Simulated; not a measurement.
# Na2Be2S2, a composed functional: a self-consistent calculation at fixed positions

Program: an electronic-structure code (development build), plane waves with its own PAW datasets. The cell is a known structure type with other elements put in, at an estimated volume. It was generated, and needn't be a real material.

## Input

Lengths are in Å, energies in eV and positions fractional. Keys for the starting density, mixing and convergence are left out.

```yaml
crystal:
  lattice:
    - [3.885587, 0.0, 0.0]
    - [-1.942794, 3.36502, 0.0]
    - [0.0, 0.0, 9.101632]
  atoms:
    - { symbol: Na, position: [0.0, 0.0, 0.0] }
    - { symbol: Na, position: [0.0, 0.0, 0.5] }
    - { symbol: Be, position: [0.3333, 0.6667, 0.75] }
    - { symbol: Be, position: [0.6666, 0.3333, 0.25] }
    - { symbol: S, position: [0.3333, 0.6667, 0.25] }
    - { symbol: S, position: [0.6666, 0.3333, 0.75] }
kpoints:
  mp_grid: { grid: [3, 3, 1], shift: [0, 0, 0] }
magnetization:
  spin_polarized: false
scf:
  occupations: { method: fermi_dirac, width: 0.0999 }
hamiltonian:
  pseudopotentials: { kind: paw }
  xc:
    exchange: pbe
    correlation: pbe
    exx: { coeff: 0.181, omega: 0.104 }
basis:
  ecutwfc: 420
```

## Result

The hybrid ran on the mesh above. Its free energy and density were then corrected to a 5×5×2 mesh, by adding the change that a PBE run showed between the two meshes.

- Free energy: -4965.1284 eV per cell, -827.5214 eV per atom (its zero depends on the PAW datasets)
- Valence electrons: 34
- k-points at the start of the run: 4
- Spin: not polarised

Electrons near each atom are the smooth valence density's integral over a sphere (radii in Å: Na 1.40, Be 1.31, S 1.32). The spheres may overlap, only waves up to 11 Å⁻¹ are summed, and the values aren't ionic charges.

| Atom | Electrons |
|---|---|
| Na 1 | 8.25 |
| Na 2 | 8.25 |
| Be 3 | 1.70 |
| Be 4 | 1.70 |
| S 5 | 5.32 |
| S 6 | 5.32 |

Long-wave Fourier components of the smooth valence density, as its integral over the cell times exp(-iG·r), in electrons:

| h k l | d, Å | Re | Im |
|---|---|---|---|
| 0 0 2 | 4.551 | 4.81 | 0.00 |
| 0 1 0 | 3.365 | 10.0 | 0.00 |
| 1 -1 0 | 3.365 | 10.0 | 0.00 |
| 1 0 0 | 3.365 | 10.0 | 0.00 |
| 0 1 1 | 3.156 | 4.01 | 0.00 |
| 0 1 -1 | 3.156 | -4.01 | 0.00 |
| 1 0 1 | 3.156 | -4.01 | 0.00 |
| 1 0 -1 | 3.156 | 4.01 | 0.00 |
| 1 -1 1 | 3.156 | 4.01 | 0.00 |
| 1 -1 -1 | 3.156 | -4.01 | 0.00 |
| 0 1 2 | 2.706 | 15.2 | 0.00 |
| 0 1 -2 | 2.706 | 15.2 | 0.00 |
| 1 0 2 | 2.706 | 15.2 | 0.00 |
| 1 0 -2 | 2.706 | 15.2 | 0.00 |

This state isn't known to be the ground state.
